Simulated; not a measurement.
# Na3SO4F, PBE: a self-consistent calculation at fixed positions

Program: an electronic-structure code (development build), plane waves with its own PAW datasets. The cell is strained, with displaced atoms. It was generated, and needn't be a real material.

## Input

Lengths are in Å, energies in eV and positions fractional. Keys for the starting density, mixing and convergence are left out.

```yaml
crystal:
  lattice:
    - [4.899535, 0.008431, -0.009586]
    - [-0.145475, 4.889736, -0.010581]
    - [-0.163751, -0.169726, 4.910736]
  atoms:
    - { symbol: Na, position: [0.485743, 0.515599, 0.997246] }
    - { symbol: Na, position: [0.971195, 0.493963, 0.486443] }
    - { symbol: Na, position: [0.51878, 0.990703, 0.496697] }
    - { symbol: S, position: [0.502222, 0.498452, 0.489786] }
    - { symbol: O, position: [0.319282, 0.31494, 0.30253] }
    - { symbol: O, position: [0.674975, 0.664255, 0.309128] }
    - { symbol: O, position: [0.339158, 0.664989, 0.687436] }
    - { symbol: O, position: [0.686587, 0.320217, 0.70026] }
    - { symbol: F, position: [0.999429, 0.992538, 0.005478] }
kpoints:
  mp_grid: { grid: [4, 4, 4], shift: [0.0, 0.0, 0.0] }
magnetization:
  spin_polarized: false
scf:
  occupations: { method: fermi_dirac }
  lower_state_search: "off"
hamiltonian:
  pseudopotentials: { kind: paw }
  xc: pbe
basis:
  ecutwfc: 420
```

## Result

- Free energy: -8436.6860 eV per cell, -937.4096 eV per atom (its zero depends on the PAW datasets)
- Energy extrapolated to zero smearing: -8436.6860 eV per cell
- Valence electrons: 64
- k-points at the start of the run: 36
- Spin: not polarised

Electrons near each atom are the smooth valence density's integral over a sphere (radii in Å: Na 1.40, S 1.32, O 0.95, F 0.96). The spheres may overlap, only waves up to 11 Å⁻¹ are summed, and the values aren't ionic charges.

| Atom | Electrons |
|---|---|
| Na 1 | 9.74 |
| Na 2 | 9.30 |
| Na 3 | 9.15 |
| S 4 | 9.41 |
| O 5 | 5.92 |
| O 6 | 6.02 |
| O 7 | 5.97 |
| O 8 | 5.81 |
| F 9 | 6.62 |

Long-wave Fourier components of the smooth valence density, as its integral over the cell times exp(-iG·r), in electrons:

| h k l | d, Å | Re | Im |
|---|---|---|---|
| 0 0 1 | 4.910 | -12.5 | -1.12 |
| 1 0 0 | 4.894 | -14.9 | 2.05 |
| 0 1 0 | 4.887 | -15.1 | 0.59 |
| 1 0 -1 | 3.531 | 5.57 | -1.93 |
| 0 1 -1 | 3.529 | 5.10 | 0.36 |
| 1 -1 0 | 3.510 | 6.24 | 1.42 |
| 1 1 0 | 3.409 | 5.87 | -1.69 |
| 1 0 1 | 3.405 | 4.45 | -3.46 |
| 0 1 1 | 3.402 | 4.86 | 0.73 |
| 1 1 -1 | 2.869 | 21.7 | -11.9 |
| 1 -1 1 | 2.856 | 20.4 | -11.9 |
| 1 -1 -1 | 2.855 | 22.3 | 12.8 |
| 1 1 1 | 2.736 | 21.0 | 14.8 |
| 0 0 2 | 2.455 | 12.9 | 1.35 |

This state isn't known to be the ground state.
